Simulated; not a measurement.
# H4Na2N2, PBE: a self-consistent calculation at fixed positions

Program: an electronic-structure code (development build), plane waves with its own PAW datasets. The cell is a known structure type with other elements put in, at an estimated volume. It was generated, and needn't be a real material.

## Input

Lengths are in Å, energies in eV and positions fractional. Keys for the starting density, mixing and convergence are left out.

```yaml
crystal:
  lattice:
    - [4.079948, 0.0, 0.0]
    - [0.0, 3.473205, 0.0]
    - [-0.559476, 0.0, 5.507966]
  atoms:
    - { symbol: H, position: [0.29, 0.04, 0.88] }
    - { symbol: H, position: [0.71, 0.54, 0.12] }
    - { symbol: H, position: [0.71, 0.96, 0.12] }
    - { symbol: H, position: [0.29, 0.46, 0.88] }
    - { symbol: Na, position: [0.228, 0.25, 0.295] }
    - { symbol: Na, position: [0.772, 0.75, 0.705] }
    - { symbol: "N", position: [0.289, 0.25, 0.778] }
    - { symbol: "N", position: [0.711, 0.75, 0.222] }
kpoints:
  mp_grid: { grid: [5, 5, 3], shift: [0.0, 0.5, 0.5] }
magnetization:
  spin_polarized: false
scf:
  occupations: { method: gaussian, width: 0.0236 }
  lower_state_search: "off"
hamiltonian:
  pseudopotentials: { kind: paw }
  xc: pbe
basis:
  ecutwfc: 420
```

## Result

- Free energy: -3805.5871 eV per cell, -475.6984 eV per atom (its zero depends on the PAW datasets)
- Energy extrapolated to zero smearing: -3805.5871 eV per cell
- Valence electrons: 32
- k-points at the start of the run: 24
- Spin: not polarised

Electrons near each atom are the smooth valence density's integral over a sphere (radii in Å: H 0.66, Na 1.40, N 1.02). The spheres may overlap, only waves up to 11 Å⁻¹ are summed, and the values aren't ionic charges.

| Atom | Electrons |
|---|---|
| H 1 | 1.18 |
| H 2 | 1.18 |
| H 3 | 1.18 |
| H 4 | 1.18 |
| Na 5 | 8.25 |
| Na 6 | 8.25 |
| N 7 | 5.42 |
| N 8 | 5.42 |

Long-wave Fourier components of the smooth valence density, as its integral over the cell times exp(-iG·r), in electrons:

| h k l | d, Å | Re | Im |
|---|---|---|---|
| 0 0 1 | 5.508 | -0.53 | 0.00 |
| 1 0 0 | 4.059 | -0.73 | 0.00 |
| 1 0 -1 | 3.438 | 2.83 | 0.00 |
| 1 0 1 | 3.120 | -5.61 | 0.00 |
| 0 1 1 | 2.938 | -5.12 | 0.00 |
| 0 1 -1 | 2.938 | 5.12 | 0.00 |
| 0 0 2 | 2.754 | -17.0 | 0.00 |
| 1 1 0 | 2.639 | -19.2 | 0.00 |
| 1 -1 0 | 2.639 | 19.2 | 0.00 |
| 1 1 -1 | 2.443 | 5.12 | 0.00 |
| 1 -1 -1 | 2.443 | -5.12 | 0.00 |
| 1 0 -2 | 2.394 | -10.2 | 0.00 |
| 1 1 1 | 2.321 | -0.91 | 0.00 |
| 1 -1 1 | 2.321 | 0.91 | 0.00 |

This state isn't known to be the ground state.
